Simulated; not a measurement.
# CdBr4, r2SCAN: a self-consistent calculation at fixed positions

Program: an electronic-structure code (development build), plane waves with its own PAW datasets. The system is an isolated atom, molecule or cluster in a periodic box.

## Input

Lengths are in Å, energies in eV and positions fractional. Keys for the starting density, mixing and convergence are left out.

```yaml
crystal:
  lattice:
    - [11.059855, 0.0, 0.0]
    - [0.0, 11.059855, 0.0]
    - [0.0, 0.0, 11.059855]
  atoms:
    - { symbol: Cd, position: [0.5, 0.5, 0.5] }
    - { symbol: Br, position: [0.629209871, 0.629209871, 0.629209871] }
    - { symbol: Br, position: [0.629209871, 0.370790129, 0.370790129] }
    - { symbol: Br, position: [0.370790129, 0.629209871, 0.370790129] }
    - { symbol: Br, position: [0.370790129, 0.370790129, 0.629209871] }
kpoints:
  mp_grid: { grid: [1, 1, 1], shift: [0.0, 0.0, 0.0] }
magnetization:
  spin_polarized: false
scf:
  occupations: { method: gaussian, width: 0.0862 }
  lower_state_search: "off"
hamiltonian:
  pseudopotentials: { kind: paw }
  xc: r2scan
basis:
  ecutwfc: 500
```

## Result

- Free energy: -19439.2799 eV per cell, -3887.8560 eV per atom (its zero depends on the PAW datasets)
- Energy extrapolated to zero smearing: -19439.2021 eV per cell
- Valence electrons: 48
- k-points at the start of the run: 1
- Spin: not polarised

Electrons near each atom are the smooth valence density's integral over a sphere (radii in Å: Cd 1.40, Br 1.40). The spheres may overlap, only waves up to 11 Å⁻¹ are summed, and the values aren't ionic charges.

| Atom | Electrons |
|---|---|
| Cd 1 | 18.88 |
| Br 2 | 5.97 |
| Br 3 | 5.97 |
| Br 4 | 5.97 |
| Br 5 | 5.97 |

Long-wave Fourier components of the smooth valence density, as its integral over the cell times exp(-iG·r), in electrons:

| h k l | d, Å | Re | Im |
|---|---|---|---|
| 0 0 1 | 11.060 | -37.3 | 0.00 |
| 0 1 0 | 11.060 | -37.3 | 0.00 |
| 1 0 0 | 11.060 | -37.3 | 0.00 |
| 0 1 1 | 7.821 | 30.1 | 0.00 |
| 0 1 -1 | 7.821 | 30.1 | 0.00 |
| 1 0 1 | 7.821 | 30.1 | 0.00 |
| 1 0 -1 | 7.821 | 30.1 | 0.00 |
| 1 1 0 | 7.821 | 30.1 | 0.00 |
| 1 -1 0 | 7.821 | 30.1 | 0.00 |
| 1 1 1 | 6.385 | -25.4 | -8.73 |
| 1 1 -1 | 6.385 | -25.4 | 8.73 |
| 1 -1 1 | 6.385 | -25.4 | 8.73 |
| 1 -1 -1 | 6.385 | -25.4 | -8.73 |
| 0 0 2 | 5.530 | 16.3 | 0.00 |

This state isn't known to be the ground state.
